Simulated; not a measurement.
# Bi2O2I2, HSE06: a self-consistent calculation at fixed positions

Program: an electronic-structure code (development build), plane waves with its own PAW datasets. The cell is strained, with displaced atoms. It was generated, and needn't be a real material.

## Input

Lengths are in Å, energies in eV and positions fractional. Keys for the starting density, mixing and convergence are left out.

```yaml
crystal:
  lattice:
    - [3.821061, 0.051546, -0.045344]
    - [0.051546, 3.892845, 0.03615]
    - [-0.103876, 0.082813, 8.764059]
  atoms:
    - { symbol: Bi, position: [0.013871, 0.504646, 0.134725] }
    - { symbol: Bi, position: [0.548414, 0.994981, 0.883623] }
    - { symbol: O, position: [0.985104, 0.032609, 0.989373] }
    - { symbol: O, position: [0.499335, 0.488004, 0.991317] }
    - { symbol: I, position: [0.008446, 0.516488, 0.6722] }
    - { symbol: I, position: [0.50139, 0.020849, 0.33575] }
kpoints:
  mp_grid: { grid: [3, 3, 1], shift: [0, 0, 0] }
magnetization:
  spin_polarized: false
scf:
  occupations: { method: cold, width: 0.1926 }
hamiltonian:
  pseudopotentials: { kind: paw }
  xc: hse06
basis:
  ecutwfc: 420
```

## Result

The hybrid ran on the mesh above. Its free energy and density were then corrected to a 5×5×2 mesh, by adding the change that a PBE run showed between the two meshes.

- Free energy: -40968.7404 eV per cell, -6828.1234 eV per atom (its zero depends on the PAW datasets)
- Valence electrons: 76
- k-points at the start of the run: 5
- Spin: not polarised

Electrons near each atom are the smooth valence density's integral over a sphere (radii in Å: Bi 1.40, O 0.95, I 1.40). The spheres may overlap, only waves up to 11 Å⁻¹ are summed, and the values aren't ionic charges.

| Atom | Electrons |
|---|---|
| Bi 1 | 12.67 |
| Bi 2 | 13.11 |
| O 3 | 5.88 |
| O 4 | 5.80 |
| I 5 | 15.18 |
| I 6 | 15.15 |

Long-wave Fourier components of the smooth valence density, as its integral over the cell times exp(-iG·r), in electrons:

| h k l | d, Å | Re | Im |
|---|---|---|---|
| 0 0 1 | 8.761 | 15.1 | 0.11 |
| 0 0 2 | 4.380 | -3.30 | 1.93 |
| 0 1 0 | 3.891 | -0.14 | -1.15 |
| 1 0 0 | 3.819 | 0.36 | 1.93 |
| 0 1 1 | 3.582 | -2.04 | -7.77 |
| 1 0 -1 | 3.532 | 1.74 | -5.34 |
| 0 1 -1 | 3.531 | 2.48 | 6.18 |
| 1 0 1 | 3.470 | -1.77 | 9.53 |
| 0 1 2 | 2.937 | 4.63 | 31.0 |
| 0 0 3 | 2.920 | 17.5 | 2.05 |
| 1 0 -2 | 2.914 | 0.87 | 32.5 |
| 0 1 -2 | 2.882 | 0.34 | -32.8 |
| 1 0 2 | 2.845 | -5.77 | -29.8 |
| 1 1 0 | 2.763 | -24.0 | 5.35 |

This state isn't known to be the ground state.
